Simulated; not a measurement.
# Pb2Bi2Cl2O4, CAM-B3LYP: a self-consistent calculation at fixed positions

Program: an electronic-structure code (development build), plane waves with its own PAW datasets. The cell is strained, with displaced atoms. It was generated, and needn't be a real material.

## Input

Lengths are in Å, energies in eV and positions fractional. Keys for the starting density, mixing and convergence are left out.

```yaml
crystal:
  lattice:
    - [-5.78339, 0.034232, 0.140909]
    - [0.033915, -5.794006, 0.159199]
    - [2.736124, -0.194519, 6.222473]
  atoms:
    - { symbol: Pb, position: [0.356755, 0.742469, 0.75212] }
    - { symbol: Pb, position: [0.611131, 0.248275, 0.243953] }
    - { symbol: Bi, position: [0.080344, 0.716092, 0.180606] }
    - { symbol: Bi, position: [0.892669, 0.232537, 0.820612] }
    - { symbol: Cl, position: [0.728609, 0.740146, 0.499269] }
    - { symbol: Cl, position: [0.226628, 0.267976, 0.511966] }
    - { symbol: O, position: [0.756008, 0.987397, 0.988163] }
    - { symbol: O, position: [0.248568, 0.505504, 0.991038] }
    - { symbol: O, position: [0.232463, 0.004863, 0.973186] }
    - { symbol: O, position: [0.770498, 0.52009, 0.978204] }
kpoints:
  mp_grid: { grid: [2, 2, 2], shift: [0, 0, 0] }
magnetization:
  spin_polarized: false
scf:
  occupations: { method: fermi_dirac }
hamiltonian:
  pseudopotentials: { kind: paw }
  xc: cam_b3lyp
basis:
  ecutwfc: 420
```

## Result

The hybrid ran on the mesh above. Its free energy and density were then corrected to a 4×3×3 mesh, by adding the change that a BLYP run showed between the two meshes.

- Free energy: -53190.8026 eV per cell, -5319.0803 eV per atom (its zero depends on the PAW datasets)
- Valence electrons: 96
- k-points at the start of the run: 8
- Spin: not polarised

Electrons near each atom are the smooth valence density's integral over a sphere (radii in Å: Pb 1.40, Bi 1.40, Cl 1.28, O 0.95). The spheres may overlap, only waves up to 11 Å⁻¹ are summed, and the values aren't ionic charges.

| Atom | Electrons |
|---|---|
| Pb 1 | 11.76 |
| Pb 2 | 11.67 |
| Bi 3 | 12.58 |
| Bi 4 | 12.67 |
| Cl 5 | 6.21 |
| Cl 6 | 6.21 |
| O 7 | 5.65 |
| O 8 | 5.62 |
| O 9 | 5.60 |
| O 10 | 5.65 |

Long-wave Fourier components of the smooth valence density, as its integral over the cell times exp(-iG·r), in electrons:

| h k l | d, Å | Re | Im |
|---|---|---|---|
| 0 0 1 | 6.280 | 21.8 | 2.99 |
| 0 1 0 | 5.787 | -2.61 | 1.07 |
| 1 0 0 | 5.351 | 5.75 | 0.05 |
| 1 0 -1 | 5.153 | 4.75 | 0.00 |
| 0 1 1 | 4.380 | -0.24 | 3.34 |
| 0 1 -1 | 4.141 | 1.20 | -1.94 |
| 1 1 0 | 3.950 | 12.8 | 3.21 |
| 1 -1 -1 | 3.918 | 13.0 | -1.83 |
| 1 -1 0 | 3.907 | -14.3 | 1.58 |
| 1 1 -1 | 3.783 | -15.1 | -2.22 |
| 1 0 1 | 3.473 | 10.8 | 1.36 |
| 1 0 -2 | 3.313 | 10.8 | 0.39 |
| 0 0 2 | 3.140 | -0.27 | 3.16 |
| 1 1 1 | 3.029 | 32.7 | 5.95 |

This state isn't known to be the ground state.
